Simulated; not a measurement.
# Rh6Pa2, r2SCAN: a self-consistent calculation at fixed positions

Program: an electronic-structure code (development build), plane waves with its own PAW datasets. The cell is strained, with displaced atoms. It was generated, and needn't be a real material.

## Input

Lengths are in Å, energies in eV and positions fractional. Keys for the starting density, mixing and convergence are left out.

```yaml
crystal:
  lattice:
    - [8.250232, 0.087918, 0.149253]
    - [0.043959, 4.079559, -0.041481]
    - [0.074627, -0.041481, 4.056656]
  atoms:
    - { symbol: Rh, position: [0.002634, 0.463458, 0.443588] }
    - { symbol: Rh, position: [0.485355, 0.482469, 0.512567] }
    - { symbol: Rh, position: [0.297304, 0.959471, 0.515815] }
    - { symbol: Rh, position: [0.751911, 0.991681, 0.539331] }
    - { symbol: Rh, position: [0.270765, 0.54801, 0.998036] }
    - { symbol: Rh, position: [0.739317, 0.470679, 0.046938] }
    - { symbol: Pa, position: [0.999709, 0.994019, 0.965264] }
    - { symbol: Pa, position: [0.505348, 0.996706, 0.008754] }
kpoints:
  mp_grid: { grid: [3, 5, 5], shift: [0.0, 0.0, 0.5] }
magnetization:
  spin_polarized: false
scf:
  occupations: { method: fermi_dirac }
  lower_state_search: "off"
hamiltonian:
  pseudopotentials: { kind: paw }
  xc: r2scan
basis:
  ecutwfc: 500
```

## Result

- Free energy: -65812.5147 eV per cell, -8226.5643 eV per atom (its zero depends on the PAW datasets)
- Energy extrapolated to zero smearing: -65812.3926 eV per cell
- Valence electrons: 128
- k-points at the start of the run: 38
- Spin: not polarised

Electrons near each atom are the smooth valence density's integral over a sphere (radii in Å: Rh 1.40, Pa 1.40). The spheres may overlap, only waves up to 11 Å⁻¹ are summed, and the values aren't ionic charges.

| Atom | Electrons |
|---|---|
| Rh 1 | 16.35 |
| Rh 2 | 16.58 |
| Rh 3 | 16.61 |
| Rh 4 | 16.40 |
| Rh 5 | 16.49 |
| Rh 6 | 16.39 |
| Pa 7 | 9.79 |
| Pa 8 | 10.06 |

Long-wave Fourier components of the smooth valence density, as its integral over the cell times exp(-iG·r), in electrons:

| h k l | d, Å | Re | Im |
|---|---|---|---|
| 1 0 0 | 8.245 | -7.56 | -0.52 |
| 2 0 0 | 4.122 | -9.19 | 10.9 |
| 0 1 0 | 4.078 | -11.0 | 1.46 |
| 0 0 1 | 4.054 | -11.2 | -1.48 |
| 1 0 1 | 3.692 | 3.41 | -2.83 |
| 1 1 0 | 3.688 | 7.23 | -0.58 |
| 1 -1 0 | 3.624 | -8.92 | 4.62 |
| 1 0 -1 | 3.586 | -0.36 | 4.52 |
| 2 0 1 | 2.945 | -14.1 | -9.34 |
| 2 1 0 | 2.932 | -13.0 | -4.19 |
| 0 1 -1 | 2.906 | -9.67 | -8.09 |
| 2 -1 0 | 2.868 | -8.22 | 9.96 |
| 0 1 1 | 2.845 | -13.2 | 11.4 |
| 2 0 -1 | 2.839 | -11.3 | -3.75 |

This state isn't known to be the ground state.
